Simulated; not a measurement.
# S4Te2, PBE: a self-consistent calculation at fixed positions

Program: an electronic-structure code (development build), plane waves with its own PAW datasets. The cell is a known structure type with other elements put in, at an estimated volume. It was generated, and needn't be a real material.

## Input

Lengths are in Å, energies in eV and positions fractional. Keys for the starting density, mixing and convergence are left out.

```yaml
crystal:
  lattice:
    - [3.999052, 0.0, 0.0]
    - [0.0, 3.999052, 0.0]
    - [0.0, 0.0, 8.170915]
  atoms:
    - { symbol: S, position: [0.0, 0.0, 0.0] }
    - { symbol: S, position: [0.5, 0.5, 0.0] }
    - { symbol: S, position: [0.5, 0.0, 0.63] }
    - { symbol: S, position: [0.0, 0.5, 0.37] }
    - { symbol: Te, position: [0.5, 0.0, 0.27] }
    - { symbol: Te, position: [0.0, 0.5, 0.73] }
kpoints:
  mp_grid: { grid: [5, 5, 3], shift: [0.5, 0.5, 0.5] }
magnetization:
  spin_polarized: false
scf:
  occupations: { method: fermi_dirac, width: 0.0583 }
  lower_state_search: "off"
hamiltonian:
  pseudopotentials: { kind: paw }
  xc: pbe
basis:
  ecutwfc: 420
```

## Result

- Free energy: -17565.3140 eV per cell, -2927.5523 eV per atom (its zero depends on the PAW datasets)
- Energy extrapolated to zero smearing: -17565.2913 eV per cell
- Valence electrons: 56
- k-points at the start of the run: 12
- Spin: not polarised

Electrons near each atom are the smooth valence density's integral over a sphere (radii in Å: S 1.32, Te 1.40). The spheres may overlap, only waves up to 11 Å⁻¹ are summed, and the values aren't ionic charges.

| Atom | Electrons |
|---|---|
| S 1 | 5.05 |
| S 2 | 5.05 |
| S 3 | 5.07 |
| S 4 | 5.07 |
| Te 5 | 13.75 |
| Te 6 | 13.75 |

Long-wave Fourier components of the smooth valence density, as its integral over the cell times exp(-iG·r), in electrons:

| h k l | d, Å | Re | Im |
|---|---|---|---|
| 0 0 1 | 8.171 | -0.30 | 0.00 |
| 0 0 2 | 4.085 | -15.2 | 0.00 |
| 0 1 1 | 3.592 | 0.00 | -16.2 |
| 0 1 -1 | 3.592 | 0.00 | 16.2 |
| 1 0 1 | 3.592 | 0.00 | 16.2 |
| 1 0 -1 | 3.592 | 0.00 | -16.2 |
| 0 1 2 | 2.858 | 0.00 | -0.26 |
| 0 1 -2 | 2.858 | 0.00 | 0.26 |
| 1 0 2 | 2.858 | 0.00 | 0.26 |
| 1 0 -2 | 2.858 | 0.00 | -0.26 |
| 1 1 0 | 2.828 | -17.6 | 0.00 |
| 1 -1 0 | 2.828 | -17.6 | 0.00 |
| 0 0 3 | 2.724 | 13.7 | 0.00 |
| 1 1 1 | 2.672 | 8.97 | 0.00 |

This state isn't known to be the ground state.
